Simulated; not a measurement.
# Nb2Br8, r2SCAN: a self-consistent calculation at fixed positions

Program: an electronic-structure code (development build), plane waves with its own PAW datasets. The cell matches entry 7702079 of the Crystallography Open Database, at 1.004 times its volume per atom.

## Input

Lengths are in Å, energies in eV and positions fractional. Keys for the starting density, mixing and convergence are left out.

```yaml
crystal:
  lattice:
    - [0.0, 7.19074, 0.0]
    - [4.130233, -3.59537, 4.683437]
    - [4.492027, 3.59537, -4.683437]
  atoms:
    - { symbol: Nb, position: [0.2168, 0.0, 0.0] }
    - { symbol: Nb, position: [0.7832, 0.0, 0.0] }
    - { symbol: Br, position: [0.2175, 0.2574, 0.8224] }
    - { symbol: Br, position: [0.7825, 0.7426, 0.1776] }
    - { symbol: Br, position: [0.29182, 0.74746, 0.69362] }
    - { symbol: Br, position: [0.23798, 0.25254, 0.30638] }
    - { symbol: Br, position: [0.70818, 0.25254, 0.30638] }
    - { symbol: Br, position: [0.76202, 0.74746, 0.69362] }
    - { symbol: Br, position: [0.6951, 0.2212, 0.831] }
    - { symbol: Br, position: [0.3049, 0.7788, 0.169] }
kpoints:
  mp_grid: { grid: [3, 3, 3], shift: [0.0, 0.5, 0.5] }
magnetization:
  spin_polarized: false
scf:
  occupations: { method: fermi_dirac }
  lower_state_search: "off"
hamiltonian:
  pseudopotentials: { kind: paw }
  xc: r2scan
basis:
  ecutwfc: 500
```

## Result

- Free energy: -31480.6568 eV per cell, -3148.0657 eV per atom (its zero depends on the PAW datasets)
- Energy extrapolated to zero smearing: -31480.6548 eV per cell
- Valence electrons: 82
- k-points at the start of the run: 10
- Spin: not polarised

Electrons near each atom are the smooth valence density's integral over a sphere (radii in Å: Nb 1.40, Br 1.40). The spheres may overlap, only waves up to 11 Å⁻¹ are summed, and the values aren't ionic charges.

| Atom | Electrons |
|---|---|
| Nb 1 | 11.19 |
| Nb 2 | 11.19 |
| Br 3 | 6.15 |
| Br 4 | 6.15 |
| Br 5 | 6.12 |
| Br 6 | 6.12 |
| Br 7 | 6.12 |
| Br 8 | 6.12 |
| Br 9 | 6.12 |
| Br 10 | 6.12 |

Long-wave Fourier components of the smooth valence density, as its integral over the cell times exp(-iG·r), in electrons:

| h k l | d, Å | Re | Im |
|---|---|---|---|
| 0 0 1 | 6.467 | 24.4 | 0.00 |
| 0 1 0 | 6.223 | 22.7 | 0.00 |
| 1 0 0 | 5.704 | 0.85 | 0.00 |
| 1 -1 1 | 5.704 | 0.85 | 0.00 |
| 1 0 1 | 5.521 | 4.26 | 0.00 |
| 1 -1 0 | 5.521 | 4.26 | 0.00 |
| 0 1 -1 | 4.683 | 20.9 | 0.00 |
| 0 1 1 | 4.308 | 17.3 | 0.00 |
| 1 0 -1 | 3.616 | 3.10 | 0.00 |
| 1 -1 2 | 3.616 | 3.10 | 0.00 |
| 2 -1 1 | 3.595 | -14.0 | 0.00 |
| 1 1 0 | 3.529 | 2.22 | 0.00 |
| 1 -2 1 | 3.529 | 2.22 | 0.00 |
| 1 0 2 | 3.477 | 4.53 | 0.00 |

This state isn't known to be the ground state.
